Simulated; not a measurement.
# Ti2Ge2Yb2, PBE: a self-consistent calculation at fixed positions

Program: an electronic-structure code (development build), plane waves with its own PAW datasets. The cell is a known structure type with other elements put in, then strained and with its atoms displaced. It was generated, and needn't be a real material.

## Input

Lengths are in Å, energies in eV and positions fractional. Keys for the starting density, mixing and convergence are left out.

```yaml
crystal:
  lattice:
    - [-0.06753, 4.00472, 0.05764]
    - [4.150524, -0.06753, 0.094507]
    - [1.861912, 1.859067, -7.433852]
  atoms:
    - { symbol: Ti, position: [0.428449, 0.054212, 0.044435] }
    - { symbol: Ti, position: [0.960139, 0.489955, 0.00224] }
    - { symbol: Ge, position: [0.179551, 0.165921, 0.727388] }
    - { symbol: Ge, position: [0.860535, 0.942104, 0.274174] }
    - { symbol: Yb, position: [0.366292, 0.34174, 0.352695] }
    - { symbol: Yb, position: [0.739051, 0.706056, 0.637374] }
kpoints:
  mp_grid: { grid: [5, 5, 3], shift: [0.5, 0.0, 0.0] }
magnetization:
  spin_polarized: false
scf:
  occupations: { method: fermi_dirac }
  lower_state_search: "off"
hamiltonian:
  pseudopotentials: { kind: paw }
  xc: pbe
basis:
  ecutwfc: 420
```

## Result

- Free energy: -41181.3665 eV per cell, -6863.5611 eV per atom (its zero depends on the PAW datasets)
- Energy extrapolated to zero smearing: -41181.1920 eV per cell
- Valence electrons: 100
- k-points at the start of the run: 38
- Spin: not polarised

Electrons near each atom are the smooth valence density's integral over a sphere (radii in Å: Ti 1.40, Ge 1.40, Yb 1.40). The spheres may overlap, only waves up to 11 Å⁻¹ are summed, and the values aren't ionic charges.

| Atom | Electrons |
|---|---|
| Ti 1 | 10.91 |
| Ti 2 | 10.81 |
| Ge 3 | 13.06 |
| Ge 4 | 13.29 |
| Yb 5 | 22.19 |
| Yb 6 | 22.09 |

Long-wave Fourier components of the smooth valence density, as its integral over the cell times exp(-iG·r), in electrons:

| h k l | d, Å | Re | Im |
|---|---|---|---|
| 0 0 1 | 7.501 | -10.2 | -4.03 |
| 0 1 0 | 4.045 | 0.15 | -7.01 |
| 0 1 1 | 3.948 | -7.55 | -7.55 |
| 1 0 0 | 3.896 | -1.44 | 1.57 |
| 1 0 1 | 3.838 | -0.57 | 3.60 |
| 0 0 2 | 3.751 | -13.1 | -5.12 |
| 0 1 -1 | 3.268 | 18.3 | -2.08 |
| 1 0 -1 | 3.171 | 13.9 | -12.5 |
| 0 1 2 | 3.120 | 12.7 | -2.77 |
| 1 0 2 | 3.080 | 16.6 | -4.25 |
| 1 -1 0 | 2.929 | 37.8 | -8.27 |
| 1 1 1 | 2.831 | 31.8 | -23.1 |
| 1 -1 1 | 2.739 | -28.3 | -1.11 |
| 1 -1 -1 | 2.718 | -36.9 | -4.71 |

This state isn't known to be the ground state.
